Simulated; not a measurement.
# La4Sb4Au4, a composed functional: a self-consistent calculation at fixed positions

Program: an electronic-structure code (development build), plane waves with its own PAW datasets. The cell is strained, with displaced atoms. It was generated, and needn't be a real material.

## Input

Lengths are in Å, energies in eV and positions fractional. Keys for the starting density, mixing and convergence are left out.

```yaml
crystal:
  lattice:
    - [2.327434, 3.916621, 0.026076]
    - [-2.359603, 3.935188, -0.0303]
    - [0.204576, -0.008849, 16.400448]
  atoms:
    - { symbol: La, position: [0.982466, 0.982871, 0.006198] }
    - { symbol: La, position: [0.007401, 0.965897, 0.502805] }
    - { symbol: Sb, position: [0.308817, 0.331739, 0.111506] }
    - { symbol: Sb, position: [0.667131, 0.673157, 0.623059] }
    - { symbol: Sb, position: [0.301479, 0.385164, 0.386482] }
    - { symbol: Sb, position: [0.677112, 0.683178, 0.886079] }
    - { symbol: Au, position: [0.348513, 0.36217, 0.662996] }
    - { symbol: Au, position: [0.664847, 0.683383, 0.162043] }
    - { symbol: Au, position: [0.319636, 0.344427, 0.840246] }
    - { symbol: Au, position: [0.677697, 0.663805, 0.340243] }
    - { symbol: La, position: [0.996452, 0.041979, 0.254525] }
    - { symbol: La, position: [0.01679, 4.6e-05, 0.749147] }
kpoints:
  mp_grid: { grid: [5, 5, 2], shift: [0.0, 0.5, 0.5] }
magnetization:
  spin_polarized: false
scf:
  occupations: { method: fermi_dirac }
  lower_state_search: "off"
hamiltonian:
  pseudopotentials: { kind: paw }
  xc: { exchange: { pbe: 0.58, b88: 0.42 }, correlation: pbe }
basis:
  ecutwfc: 420
```

## Result

- Free energy: -103691.0259 eV per cell, -8640.9188 eV per atom (its zero depends on the PAW datasets)
- Energy extrapolated to zero smearing: -103690.9993 eV per cell
- Valence electrons: 180
- k-points at the start of the run: 25
- Spin: not polarised

Electrons near each atom are the smooth valence density's integral over a sphere (radii in Å: La 1.40, Sb 1.40, Au 1.40). The spheres may overlap, only waves up to 11 Å⁻¹ are summed, and the values aren't ionic charges.

| Atom | Electrons |
|---|---|
| La 1 | 8.23 |
| La 2 | 8.21 |
| Sb 3 | 13.29 |
| Sb 4 | 13.33 |
| Sb 5 | 13.33 |
| Sb 6 | 13.27 |
| Au 7 | 18.06 |
| Au 8 | 17.99 |
| Au 9 | 18.00 |
| Au 10 | 18.05 |
| La 11 | 8.32 |
| La 12 | 8.33 |

Long-wave Fourier components of the smooth valence density, as its integral over the cell times exp(-iG·r), in electrons:

| h k l | d, Å | Re | Im |
|---|---|---|---|
| 0 0 1 | 16.397 | 0.43 | 0.66 |
| 0 0 2 | 8.198 | -24.6 | -0.15 |
| 0 0 3 | 5.466 | 2.87 | -2.49 |
| 0 0 4 | 4.099 | -53.6 | 1.23 |
| 0 1 0 | 4.038 | -30.3 | 5.92 |
| 1 0 0 | 4.010 | -22.0 | -0.85 |
| 0 1 -1 | 3.941 | -11.5 | -1.17 |
| 1 1 0 | 3.926 | -27.7 | 3.57 |
| 1 0 1 | 3.913 | 16.8 | -2.72 |
| 0 1 1 | 3.901 | 18.8 | -3.25 |
| 1 0 -1 | 3.877 | -16.3 | 3.16 |
| 1 1 -1 | 3.819 | 13.2 | -3.80 |
| 1 1 1 | 3.817 | -24.4 | 2.07 |
| 0 1 -2 | 3.654 | 10.5 | 4.09 |

This state isn't known to be the ground state.
